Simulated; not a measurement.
# FeO3Ba, a composed functional: a self-consistent calculation at fixed positions

Program: an electronic-structure code (development build), plane waves with its own PAW datasets. The cell is a known structure type with other elements put in, then strained and with its atoms displaced. It was generated, and needn't be a real material.

## Input

Lengths are in Å, energies in eV and positions fractional. Keys for the starting density, mixing and convergence are left out.

```yaml
crystal:
  lattice:
    - [3.934013, 0.00348, 0.037879]
    - [0.00348, 3.936057, -0.045053]
    - [0.037879, -0.045053, 3.882696]
  atoms:
    - { symbol: Fe, position: [0.497958, 0.516352, 0.496956], spin: 4.0 }
    - { symbol: O, position: [0.469427, 0.524646, 0.025486] }
    - { symbol: O, position: [0.997602, 0.517422, 0.519015] }
    - { symbol: O, position: [0.516132, 0.007827, 0.486722] }
    - { symbol: Ba, position: [0.983532, 0.972648, 0.006366] }
kpoints:
  mp_grid: { grid: [3, 3, 3], shift: [0, 0, 0] }
magnetization:
  spin_polarized: true
scf:
  occupations: { method: methfessel_paxton, width: 0.013 }
hamiltonian:
  pseudopotentials: { kind: paw }
  xc:
    exchange: pbe
    correlation: pbe
    exx: { coeff: 0.209, omega: 0.313 }
basis:
  ecutwfc: 420
```

## Result

The hybrid ran on the mesh above. Its free energy and density were then corrected to a 5×5×5 mesh, by adding the change that a PBE run showed between the two meshes.

- Free energy: -12136.3446 eV per cell, -2427.2689 eV per atom (its zero depends on the PAW datasets)
- Valence electrons: 44
- k-points at the start of the run: 14
- Spin: collinear
- Total spin moment of the cell: about 4.0 μB

Electrons near each atom are the smooth valence density's integral over a sphere (radii in Å: Fe 1.40, O 0.95, Ba 1.40). The spheres may overlap, only waves up to 11 Å⁻¹ are summed, and the values aren't ionic charges. The spin moments are the program's own, from other spheres that don't overlap.

| Atom | Electrons | Spin moment, μB |
|---|---|---|
| Fe 1 | 16.28 | 3.34 |
| O 2 | 5.71 | 0.09 |
| O 3 | 5.70 | 0.05 |
| O 4 | 5.69 | 0.05 |
| Ba 5 | 7.49 | 0.01 |

Long-wave Fourier components of the smooth valence density, as the integral over the cell of the density times exp(-iG·r), in electrons:

| h k l | d, Å | Re | Im |
|---|---|---|---|
| 0 1 0 | 3.935 | -12.4 | 3.28 |
| 1 0 0 | 3.933 | -12.4 | -0.01 |
| 0 0 1 | 3.881 | -12.5 | -1.10 |
| 0 1 -1 | 2.796 | 9.24 | -0.11 |
| 1 0 1 | 2.790 | 9.34 | 0.78 |
| 1 1 0 | 2.785 | 9.20 | 1.05 |
| 1 -1 0 | 2.779 | 8.99 | 2.17 |
| 1 0 -1 | 2.736 | 9.33 | -2.48 |
| 0 1 1 | 2.732 | 9.16 | -0.29 |
| 1 -1 1 | 2.292 | 3.20 | -0.66 |
| 1 1 -1 | 2.265 | 2.87 | 1.50 |
| 1 1 1 | 2.260 | 2.89 | -0.40 |
| 1 -1 -1 | 2.228 | 2.34 | 1.15 |
| 0 2 0 | 1.968 | 17.4 | -3.22 |

This state isn't known to be the ground state. The atoms' spin moments are those before the correction to the finer mesh. A hybrid can settle in a wrong state on a partly filled d or f shell, so these values are doubtful.
